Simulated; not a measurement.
# Cs3Se2O8H, PBEsol: a self-consistent calculation at fixed positions

Program: an electronic-structure code (development build), plane waves with its own PAW datasets. The cell is strained, with displaced atoms. It was generated, and needn't be a real material.

## Input

Lengths are in Å, energies in eV and positions fractional. Keys for the starting density, mixing and convergence are left out.

```yaml
crystal:
  lattice:
    - [5.603941, 3.245803, 0.064168]
    - [5.56897, -3.186133, -0.009224]
    - [3.2703, -0.072102, -8.079318]
  atoms:
    - { symbol: Cs, position: [0.004921, 0.002886, 0.995809] }
    - { symbol: Cs, position: [0.19353, 0.20162, 0.394571] }
    - { symbol: Cs, position: [0.795992, 0.80439, 0.606679] }
    - { symbol: Se, position: [0.420402, 0.433463, 0.767219] }
    - { symbol: Se, position: [0.576811, 0.573835, 0.233622] }
    - { symbol: O, position: [0.701991, 0.272985, 0.308062] }
    - { symbol: O, position: [0.726431, 0.310569, 0.689868] }
    - { symbol: O, position: [0.303957, 0.72971, 0.691362] }
    - { symbol: O, position: [0.275544, 0.695412, 0.309384] }
    - { symbol: O, position: [0.387319, 0.38499, 0.986941] }
    - { symbol: O, position: [0.606729, 0.613588, 0.020093] }
    - { symbol: O, position: [0.294177, 0.289049, 0.735178] }
    - { symbol: O, position: [0.707526, 0.712984, 0.265143] }
    - { symbol: H, position: [0.489552, 0.504749, 0.001801] }
kpoints:
  mp_grid: { grid: [3, 4, 3], shift: [0.0, 0.0, 0.5] }
magnetization:
  spin_polarized: false
scf:
  occupations: { method: fermi_dirac }
  lower_state_search: "off"
hamiltonian:
  pseudopotentials: { kind: paw }
  xc: pbesol
basis:
  ecutwfc: 420
```

## Result

- Free energy: -32106.0284 eV per cell, -2293.2877 eV per atom (its zero depends on the PAW datasets)
- Energy extrapolated to zero smearing: -32106.0284 eV per cell
- Valence electrons: 108
- k-points at the start of the run: 19
- Spin: not polarised

Electrons near each atom are the smooth valence density's integral over a sphere (radii in Å: Cs 1.40, Se 1.40, O 0.95, H 0.66). The spheres may overlap, only waves up to 11 Å⁻¹ are summed, and the values aren't ionic charges.

| Atom | Electrons |
|---|---|
| Cs 1 | 6.68 |
| Cs 2 | 6.67 |
| Cs 3 | 6.67 |
| Se 4 | 17.67 |
| Se 5 | 17.81 |
| O 6 | 5.73 |
| O 7 | 5.65 |
| O 8 | 5.75 |
| O 9 | 5.68 |
| O 10 | 5.66 |
| O 11 | 5.69 |
| O 12 | 5.73 |
| O 13 | 5.74 |
| H 14 | 0.66 |

Long-wave Fourier components of the smooth valence density, as its integral over the cell times exp(-iG·r), in electrons:

| h k l | d, Å | Re | Im |
|---|---|---|---|
| 0 0 1 | 8.094 | 1.70 | -0.07 |
| 1 0 0 | 5.511 | -31.5 | -0.36 |
| 0 1 0 | 5.421 | -31.7 | 0.45 |
| 1 1 1 | 5.364 | -17.7 | 0.38 |
| 1 1 0 | 5.188 | 27.1 | -1.05 |
| 0 1 1 | 5.026 | 9.00 | 0.02 |
| 1 0 1 | 4.987 | 10.0 | -0.47 |
| 1 0 -1 | 4.220 | -22.7 | -0.61 |
| 0 1 -1 | 4.118 | -21.2 | -0.10 |
| 0 0 2 | 4.047 | -31.7 | -0.13 |
| 1 1 2 | 3.988 | -17.5 | 0.66 |
| 1 1 -1 | 3.777 | 31.6 | -0.02 |
| 0 1 2 | 3.635 | 32.9 | -0.43 |
| 1 0 2 | 3.580 | 32.3 | 0.53 |

This state isn't known to be the ground state.
